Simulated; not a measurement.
# Si2ThOs2, r2SCAN with spin-orbit coupling: a self-consistent calculation at fixed positions

Program: an electronic-structure code (development build), plane waves with its own PAW datasets. The cell is strained, with displaced atoms. It was generated, and needn't be a real material.

## Input

Lengths are in Å, energies in eV and positions fractional. Keys for the starting density, mixing and convergence are left out.

```yaml
crystal:
  lattice:
    - [-0.03678, 4.129929, -0.060387]
    - [4.087762, -0.03678, -0.043027]
    - [2.075864, 2.117271, -4.884939]
  atoms:
    - { symbol: Si, position: [0.37425, 0.368512, 0.25528] }
    - { symbol: Si, position: [0.61331, 0.61211, 0.753386] }
    - { symbol: Th, position: [0.01767, 0.02887, 0.99042] }
    - { symbol: Os, position: [0.751485, 0.229859, 0.510343] }
    - { symbol: Os, position: [0.237542, 0.753349, 0.488436] }
kpoints:
  mp_grid: { grid: [5, 5, 4], shift: [0.5, 0.0, 0.5] }
magnetization:
  noncollinear: true
  spin_orbit: true
scf:
  occupations: { method: fermi_dirac, width: 0.128 }
hamiltonian:
  pseudopotentials: { kind: paw_fr }
  xc: r2scan
basis:
  ecutwfc: 500
```

## Result

- Free energy: -37240.6585 eV per cell, -7448.1317 eV per atom (its zero depends on the PAW datasets)
- Energy extrapolated to zero smearing: -37240.5948 eV per cell
- Valence electrons: 52
- k-points at the start of the run: 50
- Spin: spinor wavefunctions, with every site's spin moment under 0.01 μB

Electrons near each atom are the smooth valence density's integral over a sphere (radii in Å: Si 1.40, Th 1.40, Os 1.40). The spheres may overlap, only waves up to 11 Å⁻¹ are summed, and the values aren't ionic charges.

| Atom | Electrons |
|---|---|
| Si 1 | 4.34 |
| Si 2 | 4.30 |
| Th 3 | 8.61 |
| Os 4 | 15.33 |
| Os 5 | 15.34 |

Long-wave Fourier components of the smooth valence density, as its integral over the cell times exp(-iG·r), in electrons:

| h k l | d, Å | Re | Im |
|---|---|---|---|
| 0 0 1 | 4.831 | -18.1 | 0.36 |
| 1 0 1 | 3.837 | 0.70 | -0.44 |
| 0 1 1 | 3.793 | 3.04 | -0.81 |
| 1 0 0 | 3.756 | 3.92 | -0.72 |
| 0 1 0 | 3.735 | 4.57 | -1.11 |
| 1 -1 0 | 2.931 | -12.1 | 0.54 |
| 1 1 1 | 2.878 | -12.1 | -2.27 |
| 1 0 2 | 2.576 | 6.40 | 0.12 |
| 0 1 2 | 2.556 | 2.53 | -0.22 |
| 1 -1 1 | 2.512 | 16.9 | 0.11 |
| 1 1 2 | 2.512 | 16.9 | 0.98 |
| 0 1 -1 | 2.504 | 1.04 | -0.62 |
| 1 0 -1 | 2.504 | 3.55 | -0.35 |
| 1 -1 -1 | 2.500 | 17.0 | -0.30 |

This state isn't known to be the ground state.
